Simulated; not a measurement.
# ScS, Hartree-Fock: a self-consistent calculation at fixed positions

Program: an electronic-structure code (development build), plane waves with its own PAW datasets. The cell is a known structure type with other elements put in, then strained and with its atoms displaced. It was generated, and needn't be a real material.

## Input

Lengths are in Å, energies in eV and positions fractional. Keys for the starting density, mixing and convergence are left out.

```yaml
crystal:
  lattice:
    - [0.04434, 2.732828, 2.691364]
    - [2.825182, -0.039558, 2.775261]
    - [2.775132, 2.766675, 0.010492]
  atoms:
    - { symbol: Sc, position: [0.083424, 0.014331, 0.979432] }
    - { symbol: S, position: [0.467391, 0.504918, 0.485313] }
kpoints:
  mp_grid: { grid: [4, 3, 3], shift: [0, 0, 0] }
magnetization:
  spin_polarized: false
scf:
  occupations: { method: fermi_dirac }
hamiltonian:
  pseudopotentials: { kind: paw }
  xc: hf
basis:
  ecutwfc: 420
```

## Result

The hybrid ran on the mesh above. Its free energy and density were then corrected to a 6×6×6 mesh, by adding the change that a PBE run showed between the two meshes.

- Free energy: -3005.0815 eV per cell, -1502.5408 eV per atom (its zero depends on the PAW datasets)
- Valence electrons: 17
- k-points at the start of the run: 19
- Spin: not polarised

Electrons near each atom are the smooth valence density's integral over a sphere (radii in Å: Sc 1.40, S 1.32). The spheres may overlap, only waves up to 11 Å⁻¹ are summed, and the values aren't ionic charges.

| Atom | Electrons |
|---|---|
| Sc 1 | 9.27 |
| S 2 | 5.57 |

Long-wave Fourier components of the smooth valence density, as its integral over the cell times exp(-iG·r), in electrons:

| h k l | d, Å | Re | Im |
|---|---|---|---|
| 0 1 0 | 3.252 | 3.41 | -0.51 |
| 1 1 1 | 3.190 | 2.85 | -3.88 |
| 0 0 1 | 3.174 | 3.37 | 0.55 |
| 1 0 0 | 3.122 | 2.66 | -3.85 |
| 0 1 1 | 2.777 | 8.00 | 0.36 |
| 1 0 1 | 2.769 | 7.41 | -1.57 |
| 1 1 0 | 2.726 | 6.70 | -2.89 |
| 1 2 1 | 1.980 | 4.04 | -1.95 |
| 0 1 -1 | 1.969 | 4.43 | -0.91 |
| 1 -1 0 | 1.962 | 4.24 | -1.48 |
| 1 1 2 | 1.959 | 4.32 | -1.10 |
| 2 1 1 | 1.917 | 2.59 | -2.89 |
| 1 0 -1 | 1.913 | 3.59 | -2.21 |
| 0 2 1 | 1.692 | 2.92 | -0.17 |

This state isn't known to be the ground state.
